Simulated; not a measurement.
# CeZn2Mg, PBEsol: a self-consistent calculation at fixed positions

Program: an electronic-structure code (development build), plane waves with its own PAW datasets. The cell is a slab in vacuum. It was generated, and needn't be a real material.

## Input

Lengths are in Å, energies in eV and positions fractional. Keys for the starting density, mixing and convergence are left out.

```yaml
crystal:
  lattice:
    - [5.021805, 0.0, 0.0]
    - [2.455234, 4.319364, 0.0]
    - [0.0, 0.0, 19.69258817]
  atoms:
    - { symbol: Ce, position: [0.209471, 0.303253, 0.52359383] }
    - { symbol: Zn, position: [0.476298, 0.607524, 0.56836552] }
    - { symbol: Zn, position: [0.887755, 0.852261, 0.45993196] }
    - { symbol: Mg, position: [0.57432, 0.482584, 0.43163448] }
kpoints:
  mp_grid: { grid: [4, 4, 1], shift: [0.5, 0.0, 0.0] }
magnetization:
  spin_polarized: true
scf:
  occupations: { method: methfessel_paxton, width: 0.1968 }
hamiltonian:
  pseudopotentials: { kind: paw }
  xc: pbesol
efield:
  axis: 3
  dipole_correction: true
basis:
  ecutwfc: 420
```

## Result

- Free energy: -14955.3046 eV per cell, -3738.8262 eV per atom (its zero depends on the PAW datasets)
- Energy extrapolated to zero smearing: -14955.3067 eV per cell
- Valence electrons: 46
- k-points at the start of the run: 8
- Spin: collinear
- Total spin moment of the cell: about 1.1 μB

Electrons near each atom are the smooth valence density's integral over a sphere (radii in Å: Ce 1.40, Zn 1.40, Mg 1.40). The spheres may overlap, only waves up to 11 Å⁻¹ are summed, and the values aren't ionic charges. The spin moments are the program's own, from other spheres that don't overlap.

| Atom | Electrons | Spin moment, μB |
|---|---|---|
| Ce 1 | 9.42 | 0.88 |
| Zn 2 | 11.17 | 0.02 |
| Zn 3 | 11.18 | 0.01 |
| Mg 4 | 8.88 | 0.00 |

Long-wave Fourier components of the smooth valence density, as its integral over the cell times exp(-iG·r), in electrons:

| h k l | d, Å | Re | Im |
|---|---|---|---|
| 0 0 1 | 19.693 | -42.8 | -0.40 |
| 0 0 2 | 9.846 | 34.2 | 0.92 |
| 0 0 3 | 6.564 | -22.4 | -1.63 |
| 0 0 4 | 4.923 | 9.72 | 2.48 |
| 1 0 0 | 4.366 | -7.63 | 1.61 |
| 0 1 0 | 4.319 | -12.2 | 6.52 |
| 1 1 0 | 4.317 | 8.45 | 2.91 |
| 1 0 1 | 4.262 | 11.0 | -4.12 |
| 1 0 -1 | 4.262 | 1.70 | 1.36 |
| 0 1 1 | 4.219 | 10.9 | -7.55 |
| 0 1 -1 | 4.219 | 10.9 | -4.24 |
| 1 1 1 | 4.217 | -3.87 | -3.55 |
| 1 1 -1 | 4.217 | -10.4 | -2.90 |
| 1 0 2 | 3.991 | -11.4 | 5.72 |

This state isn't known to be the ground state. An open f shell has many self-consistent states, and a run often ends in a higher one.
